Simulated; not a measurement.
# PtHf, r2SCAN: a self-consistent calculation at fixed positions

Program: an electronic-structure code (development build), plane waves with its own PAW datasets. The cell is a known structure type with other elements put in, at an estimated volume. It was generated, and needn't be a real material.

## Input

Lengths are in Å, energies in eV and positions fractional. Keys for the starting density, mixing and convergence are left out.

```yaml
crystal:
  lattice:
    - [3.255855, 0.0, 0.0]
    - [0.0, 3.255855, 0.0]
    - [0.0, 0.0, 3.255855]
  atoms:
    - { symbol: Pt, position: [0.5, 0.5, 0.5] }
    - { symbol: Hf, position: [0.0, 0.0, 0.0] }
kpoints:
  mp_grid: { grid: [6, 6, 6], shift: [0.0, 0.0, 0.0] }
magnetization:
  spin_polarized: false
scf:
  occupations: { method: cold, width: 0.184 }
  lower_state_search: "off"
hamiltonian:
  pseudopotentials: { kind: paw }
  xc: r2scan
basis:
  ecutwfc: 500
```

## Result

- Free energy: -28271.7541 eV per cell, -14135.8771 eV per atom (its zero depends on the PAW datasets)
- Energy extrapolated to zero smearing: -28271.7522 eV per cell
- Valence electrons: 44
- k-points at the start of the run: 20
- Spin: not polarised

Electrons near each atom are the smooth valence density's integral over a sphere (radii in Å: Pt 1.40, Hf 1.40). The spheres may overlap, only waves up to 11 Å⁻¹ are summed, and the values aren't ionic charges.

| Atom | Electrons |
|---|---|
| Pt 1 | 17.27 |
| Hf 2 | 24.07 |

Long-wave Fourier components of the smooth valence density, as its integral over the cell times exp(-iG·r), in electrons:

| h k l | d, Å | Re | Im |
|---|---|---|---|
| 0 0 1 | 3.256 | 6.56 | 0.00 |
| 0 1 0 | 3.256 | 6.56 | 0.00 |
| 1 0 0 | 3.256 | 6.56 | 0.00 |
| 0 1 1 | 2.302 | 22.0 | 0.00 |
| 0 1 -1 | 2.302 | 22.0 | 0.00 |
| 1 0 1 | 2.302 | 22.0 | 0.00 |
| 1 0 -1 | 2.302 | 22.0 | 0.00 |
| 1 1 0 | 2.302 | 22.0 | 0.00 |
| 1 -1 0 | 2.302 | 22.0 | 0.00 |
| 1 1 1 | 1.880 | 5.71 | 0.00 |
| 1 1 -1 | 1.880 | 5.71 | 0.00 |
| 1 -1 1 | 1.880 | 5.71 | 0.00 |
| 1 -1 -1 | 1.880 | 5.71 | 0.00 |
| 0 0 2 | 1.628 | 13.2 | 0.00 |

This state isn't known to be the ground state.
